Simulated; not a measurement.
# PbGeS4Li2, PBE: a self-consistent calculation at fixed positions

Program: an electronic-structure code (development build), plane waves with its own PAW datasets. The cell is strained, with displaced atoms. It was generated, and needn't be a real material.

## Input

Lengths are in Å, energies in eV and positions fractional. Keys for the starting density, mixing and convergence are left out.

```yaml
crystal:
  lattice:
    - [-3.252695, 3.246118, 3.853572]
    - [3.253407, -3.248594, 3.856252]
    - [3.241228, 3.237127, -3.855653]
  atoms:
    - { symbol: Pb, position: [0.991073, 0.992995, 0.993559] }
    - { symbol: Ge, position: [0.493405, 0.496749, 0.988043] }
    - { symbol: S, position: [0.467576, 0.465754, 0.605245] }
    - { symbol: S, position: [0.540396, 0.14243, 0.003422] }
    - { symbol: S, position: [0.855392, 0.864793, 0.405229] }
    - { symbol: S, position: [0.145884, 0.538859, 0.012595] }
    - { symbol: Li, position: [0.745533, 0.245535, 0.489904] }
    - { symbol: Li, position: [0.2554, 0.758629, 0.515724] }
kpoints:
  mp_grid: { grid: [4, 4, 4], shift: [0.5, 0.0, 0.5] }
magnetization:
  spin_polarized: false
scf:
  occupations: { method: fermi_dirac }
  lower_state_search: "off"
hamiltonian:
  pseudopotentials: { kind: paw }
  xc: pbe
basis:
  ecutwfc: 420
```

## Result

- Free energy: -20225.4871 eV per cell, -2528.1859 eV per atom (its zero depends on the PAW datasets)
- Energy extrapolated to zero smearing: -20225.4871 eV per cell
- Valence electrons: 58
- k-points at the start of the run: 32
- Spin: not polarised

Electrons near each atom are the smooth valence density's integral over a sphere (radii in Å: Pb 1.40, Ge 1.40, S 1.32, Li 1.40). The spheres may overlap, only waves up to 11 Å⁻¹ are summed, and the values aren't ionic charges.

| Atom | Electrons |
|---|---|
| Pb 1 | 11.79 |
| Ge 2 | 13.45 |
| S 3 | 5.42 |
| S 4 | 5.39 |
| S 5 | 5.36 |
| S 6 | 5.38 |
| Li 7 | 2.90 |
| Li 8 | 2.87 |

Long-wave Fourier components of the smooth valence density, as its integral over the cell times exp(-iG·r), in electrons:

| h k l | d, Å | Re | Im |
|---|---|---|---|
| 0 1 0 | 4.968 | -3.92 | 0.22 |
| 1 0 -1 | 4.967 | -4.11 | 0.28 |
| 0 1 -1 | 4.964 | -3.98 | 0.29 |
| 1 0 0 | 4.960 | -4.55 | 0.31 |
| 1 -1 0 | 4.596 | 19.0 | 0.64 |
| 0 0 1 | 4.580 | 18.8 | 1.14 |
| 1 1 -1 | 3.855 | 9.16 | 0.35 |
| 1 -1 -1 | 3.247 | 11.9 | -1.11 |
| 1 -1 1 | 3.242 | 12.4 | 1.68 |
| 0 2 -1 | 2.954 | 20.0 | -8.24 |
| 2 0 -1 | 2.953 | 20.2 | -7.86 |
| 1 1 -2 | 2.950 | 19.7 | 7.86 |
| 1 1 0 | 2.949 | 20.3 | 9.58 |
| 1 -2 0 | 2.721 | -1.20 | -4.53 |

This state isn't known to be the ground state.
